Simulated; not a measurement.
# Ag6B2O6, a composed functional: a self-consistent calculation at fixed positions

Program: an electronic-structure code (development build), plane waves with its own PAW datasets. The cell is a slab in vacuum. It was generated, and needn't be a real material.

## Input

Lengths are in Å, energies in eV and positions fractional. Keys for the starting density, mixing and convergence are left out.

```yaml
crystal:
  lattice:
    - [5.681358, 0.0, 0.0]
    - [-2.518099, -5.092762, 0.0]
    - [0.0, 0.0, 21.92719049]
  atoms:
    - { symbol: Ag, position: [0.636404, 0.116896, 0.46438491] }
    - { symbol: Ag, position: [0.876997, 0.366901, 0.60604951] }
    - { symbol: Ag, position: [0.571967, 0.558539, 0.4000261] }
    - { symbol: Ag, position: [0.745036, 0.772142, 0.54780744] }
    - { symbol: Ag, position: [0.178599, 0.655546, 0.4753618] }
    - { symbol: Ag, position: [0.353893, 0.858069, 0.61235344] }
    - { symbol: B, position: [0.042862, 0.079143, 0.40126758] }
    - { symbol: B, position: [0.265933, 0.27803, 0.54400578] }
    - { symbol: O, position: [0.15615, 0.296339, 0.38764656] }
    - { symbol: O, position: [0.374015, 0.517742, 0.52479517] }
    - { symbol: O, position: [0.216617, 0.929496, 0.41137149] }
    - { symbol: O, position: [0.424248, 0.111241, 0.53975923] }
    - { symbol: O, position: [0.847473, 0.970541, 0.42650259] }
    - { symbol: O, position: [0.025344, 0.163997, 0.55781482] }
kpoints:
  mp_grid: { grid: [4, 4, 1], shift: [0.5, 0.5, 0.0] }
magnetization:
  spin_polarized: false
scf:
  occupations: { method: fermi_dirac }
  lower_state_search: "off"
hamiltonian:
  pseudopotentials: { kind: paw }
  xc: { exchange: r2scan, correlation: pbesol }
efield:
  axis: 3
  dipole_correction: true
basis:
  ecutwfc: 500
```

## Result

- Free energy: -49398.2987 eV per cell, -3528.4499 eV per atom (its zero depends on the PAW datasets)
- Energy extrapolated to zero smearing: -49398.2164 eV per cell
- Valence electrons: 156
- k-points at the start of the run: 8
- Spin: not polarised

Electrons near each atom are the smooth valence density's integral over a sphere (radii in Å: Ag 1.40, B 1.15, O 0.95). The spheres may overlap, only waves up to 11 Å⁻¹ are summed, and the values aren't ionic charges.

| Atom | Electrons |
|---|---|
| Ag 1 | 18.33 |
| Ag 2 | 18.05 |
| Ag 3 | 17.89 |
| Ag 4 | 18.15 |
| Ag 5 | 18.28 |
| Ag 6 | 18.01 |
| B 7 | 7.15 |
| B 8 | 5.64 |
| O 9 | 6.09 |
| O 10 | 6.06 |
| O 11 | 5.68 |
| O 12 | 5.78 |
| O 13 | 6.19 |
| O 14 | 6.05 |

Long-wave Fourier components of the smooth valence density, as its integral over the cell times exp(-iG·r), in electrons:

| h k l | d, Å | Re | Im |
|---|---|---|---|
| 0 0 1 | 21.927 | -137 | 5.12 |
| 0 0 2 | 10.964 | 87.5 | -6.81 |
| 0 0 3 | 7.309 | -28.9 | 3.99 |
| 0 0 4 | 5.482 | -17.0 | 1.45 |
| 1 0 0 | 5.093 | -10.9 | 3.79 |
| 0 1 0 | 5.093 | 1.23 | 12.4 |
| 1 0 1 | 4.961 | 8.75 | 1.21 |
| 1 0 -1 | 4.961 | 10.8 | -9.39 |
| 0 1 1 | 4.961 | -4.00 | -7.54 |
| 0 1 -1 | 4.961 | -0.40 | -15.8 |
| 1 -1 0 | 4.826 | -17.2 | 12.9 |
| 1 -1 1 | 4.713 | 14.5 | -33.2 |
| 1 -1 -1 | 4.713 | 14.8 | 9.50 |
| 1 0 2 | 4.619 | -4.69 | -4.42 |

This state isn't known to be the ground state.
